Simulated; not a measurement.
# NaTe, r2SCAN: a self-consistent calculation at fixed positions

Program: an electronic-structure code (development build), plane waves with its own PAW datasets. The cell is a known structure type with other elements put in, then strained and with its atoms displaced. It was generated, and needn't be a real material.

## Input

Lengths are in Å, energies in eV and positions fractional. Keys for the starting density, mixing and convergence are left out.

```yaml
crystal:
  lattice:
    - [0.074102, 2.780742, 2.734759]
    - [2.815767, 0.023702, 2.785159]
    - [2.855497, 2.870872, -0.016028]
  atoms:
    - { symbol: Na, position: [0.022066, 0.990162, 0.974548] }
    - { symbol: Te, position: [0.520593, 0.47753, 0.516773] }
kpoints:
  mp_grid: { grid: [6, 6, 6], shift: [0.5, 0.5, 0.5] }
magnetization:
  spin_polarized: false
scf:
  occupations: { method: methfessel_paxton, width: 0.0337 }
  lower_state_search: "off"
hamiltonian:
  pseudopotentials: { kind: paw }
  xc: r2scan
basis:
  ecutwfc: 500
```

## Result

- Free energy: -8483.5883 eV per cell, -4241.7941 eV per atom (its zero depends on the PAW datasets)
- Energy extrapolated to zero smearing: -8483.5882 eV per cell
- Valence electrons: 25
- k-points at the start of the run: 108
- Spin: not polarised

Electrons near each atom are the smooth valence density's integral over a sphere (radii in Å: Na 1.40, Te 1.40). The spheres may overlap, only waves up to 11 Å⁻¹ are summed, and the values aren't ionic charges.

| Atom | Electrons |
|---|---|
| Na 1 | 8.65 |
| Te 2 | 14.20 |

Long-wave Fourier components of the smooth valence density, as its integral over the cell times exp(-iG·r), in electrons:

| h k l | d, Å | Re | Im |
|---|---|---|---|
| 0 0 1 | 3.280 | -3.26 | 2.17 |
| 1 1 1 | 3.256 | -3.18 | 1.52 |
| 0 1 0 | 3.220 | -3.05 | -0.98 |
| 1 0 0 | 3.143 | -3.00 | 0.33 |
| 1 0 1 | 2.812 | 15.0 | -1.92 |
| 0 1 1 | 2.797 | 15.1 | 1.73 |
| 1 1 0 | 2.767 | 15.1 | -0.39 |
| 1 1 2 | 2.025 | 11.1 | 0.10 |
| 0 1 -1 | 1.996 | 11.0 | 0.93 |
| 1 2 1 | 1.980 | 11.1 | 1.04 |
| 1 0 -1 | 1.954 | 10.8 | -1.68 |
| 2 1 1 | 1.949 | 10.8 | -1.57 |
| 1 -1 0 | 1.944 | 10.7 | -2.58 |
| 1 0 2 | 1.721 | 0.12 | 2.44 |

This state isn't known to be the ground state.
